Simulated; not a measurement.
# F12Ta2Ag2, r2SCAN: a self-consistent calculation at fixed positions

Program: an electronic-structure code (development build), plane waves with its own PAW datasets. The cell matches entry 1509333 of the Crystallography Open Database, at 1.011 times its volume per atom.

## Input

Lengths are in Å, energies in eV and positions fractional. Keys for the starting density, mixing and convergence are left out.

```yaml
crystal:
  lattice:
    - [5.013745, 0.0, 0.0]
    - [0.0, 5.013745, 0.0]
    - [0.0, 0.0, 9.641338]
  atoms:
    - { symbol: F, position: [0.733, 0.733, 0.0] }
    - { symbol: F, position: [0.267, 0.733, 0.5] }
    - { symbol: F, position: [0.267, 0.267, 0.0] }
    - { symbol: F, position: [0.733, 0.267, 0.5] }
    - { symbol: F, position: [0.812, 0.188, 0.135] }
    - { symbol: F, position: [0.812, 0.812, 0.635] }
    - { symbol: F, position: [0.188, 0.812, 0.135] }
    - { symbol: F, position: [0.188, 0.188, 0.635] }
    - { symbol: F, position: [0.812, 0.812, 0.365] }
    - { symbol: F, position: [0.812, 0.188, 0.865] }
    - { symbol: F, position: [0.188, 0.188, 0.365] }
    - { symbol: F, position: [0.188, 0.812, 0.865] }
    - { symbol: Ta, position: [0.0, 0.0, 0.0] }
    - { symbol: Ta, position: [0.0, 0.0, 0.5] }
    - { symbol: Ag, position: [0.5, 0.5, 0.25] }
    - { symbol: Ag, position: [0.5, 0.5, 0.75] }
kpoints:
  mp_grid: { grid: [4, 4, 2], shift: [0.0, 0.0, 0.0] }
magnetization:
  spin_polarized: false
scf:
  occupations: { method: gaussian, width: 0.0147 }
  lower_state_search: "off"
hamiltonian:
  pseudopotentials: { kind: paw }
  xc: r2scan
basis:
  ecutwfc: 500
```

## Result

- Free energy: -44825.8998 eV per cell, -2801.6187 eV per atom (its zero depends on the PAW datasets)
- Energy extrapolated to zero smearing: -44825.8998 eV per cell
- Valence electrons: 148
- k-points at the start of the run: 12
- Spin: not polarised

Electrons near each atom are the smooth valence density's integral over a sphere (radii in Å: F 0.96, Ta 1.40, Ag 1.40). The spheres may overlap, only waves up to 11 Å⁻¹ are summed, and the values aren't ionic charges.

| Atom | Electrons |
|---|---|
| F 1 | 6.77 |
| F 2 | 6.77 |
| F 3 | 6.77 |
| F 4 | 6.77 |
| F 5 | 6.80 |
| F 6 | 6.80 |
| F 7 | 6.80 |
| F 8 | 6.80 |
| F 9 | 6.80 |
| F 10 | 6.80 |
| F 11 | 6.80 |
| F 12 | 6.80 |
| Ta 13 | 12.53 |
| Ta 14 | 12.53 |
| Ag 15 | 17.69 |
| Ag 16 | 17.69 |

Long-wave Fourier components of the smooth valence density, as its integral over the cell times exp(-iG·r), in electrons:

| h k l | d, Å | Re | Im |
|---|---|---|---|
| 0 1 0 | 5.014 | 3.55 | 0.00 |
| 1 0 0 | 5.014 | 3.55 | 0.00 |
| 0 0 2 | 4.821 | 5.99 | 0.00 |
| 1 1 0 | 3.545 | 50.0 | 0.00 |
| 1 -1 0 | 3.545 | 50.0 | 0.00 |
| 0 1 2 | 3.475 | 37.6 | 0.00 |
| 0 1 -2 | 3.475 | 37.6 | 0.00 |
| 1 0 2 | 3.475 | 37.6 | 0.00 |
| 1 0 -2 | 3.475 | 37.6 | 0.00 |
| 1 1 1 | 3.327 | 3.29 | 0.00 |
| 1 1 -1 | 3.327 | 3.29 | 0.00 |
| 1 -1 1 | 3.327 | -3.29 | 0.00 |
| 1 -1 -1 | 3.327 | -3.29 | 0.00 |
| 1 1 2 | 2.856 | -13.1 | 0.00 |

This state isn't known to be the ground state.
